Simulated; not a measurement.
# Hf2C2Se2, r2SCAN0: a self-consistent calculation at fixed positions

Program: an electronic-structure code (development build), plane waves with its own PAW datasets. The cell is a known structure type with other elements put in, at an estimated volume. It was generated, and needn't be a real material.

## Input

Lengths are in Å, energies in eV and positions fractional. Keys for the starting density, mixing and convergence are left out.

```yaml
crystal:
  lattice:
    - [3.427634, 0.0, 0.0]
    - [0.0, 3.427634, 0.0]
    - [0.0, 0.0, 7.856175]
  atoms:
    - { symbol: Hf, position: [0.0, 0.5, 0.259] }
    - { symbol: Hf, position: [0.5, 0.0, 0.741] }
    - { symbol: C, position: [0.0, 0.0, 0.0] }
    - { symbol: C, position: [0.5, 0.5, 0.0] }
    - { symbol: Se, position: [0.0, 0.5, 0.615] }
    - { symbol: Se, position: [0.5, 0.0, 0.385] }
kpoints:
  mp_grid: { grid: [3, 3, 1], shift: [0, 0, 0] }
magnetization:
  spin_polarized: false
scf:
  occupations: { method: gaussian, width: 0.035 }
hamiltonian:
  pseudopotentials: { kind: paw }
  xc: r2scan0
basis:
  ecutwfc: 500
```

## Result

The hybrid ran on the mesh above. Its free energy and density were then corrected to a 5×5×3 mesh, by adding the change that an r2SCAN run showed between the two meshes.

- Free energy: -42914.2188 eV per cell, -7152.3698 eV per atom (its zero depends on the PAW datasets)
- Valence electrons: 92
- k-points at the start of the run: 3
- Spin: not polarised

Electrons near each atom are the smooth valence density's integral over a sphere (radii in Å: Hf 1.40, C 1.06, Se 1.40). The spheres may overlap, only waves up to 11 Å⁻¹ are summed, and the values aren't ionic charges.

| Atom | Electrons |
|---|---|
| Hf 1 | 24.00 |
| Hf 2 | 24.00 |
| C 3 | 3.24 |
| C 4 | 3.24 |
| Se 5 | 15.54 |
| Se 6 | 15.54 |

Long-wave Fourier components of the smooth valence density, as its integral over the cell times exp(-iG·r), in electrons:

| h k l | d, Å | Re | Im |
|---|---|---|---|
| 0 0 1 | 7.856 | -17.7 | 0.00 |
| 0 0 2 | 3.928 | -30.9 | 0.00 |
| 0 1 1 | 3.142 | 0.00 | 20.7 |
| 0 1 -1 | 3.142 | 0.00 | -20.7 |
| 1 0 1 | 3.142 | 0.00 | -20.7 |
| 1 0 -1 | 3.142 | 0.00 | 20.7 |
| 0 0 3 | 2.619 | 20.1 | 0.00 |
| 0 1 2 | 2.583 | 0.00 | 15.9 |
| 0 1 -2 | 2.583 | 0.00 | -15.9 |
| 1 0 2 | 2.583 | 0.00 | -15.9 |
| 1 0 -2 | 2.583 | 0.00 | 15.9 |
| 1 1 0 | 2.424 | -44.8 | 0.00 |
| 1 -1 0 | 2.424 | -44.8 | 0.00 |
| 1 1 1 | 2.316 | 18.1 | 0.00 |

This state isn't known to be the ground state.
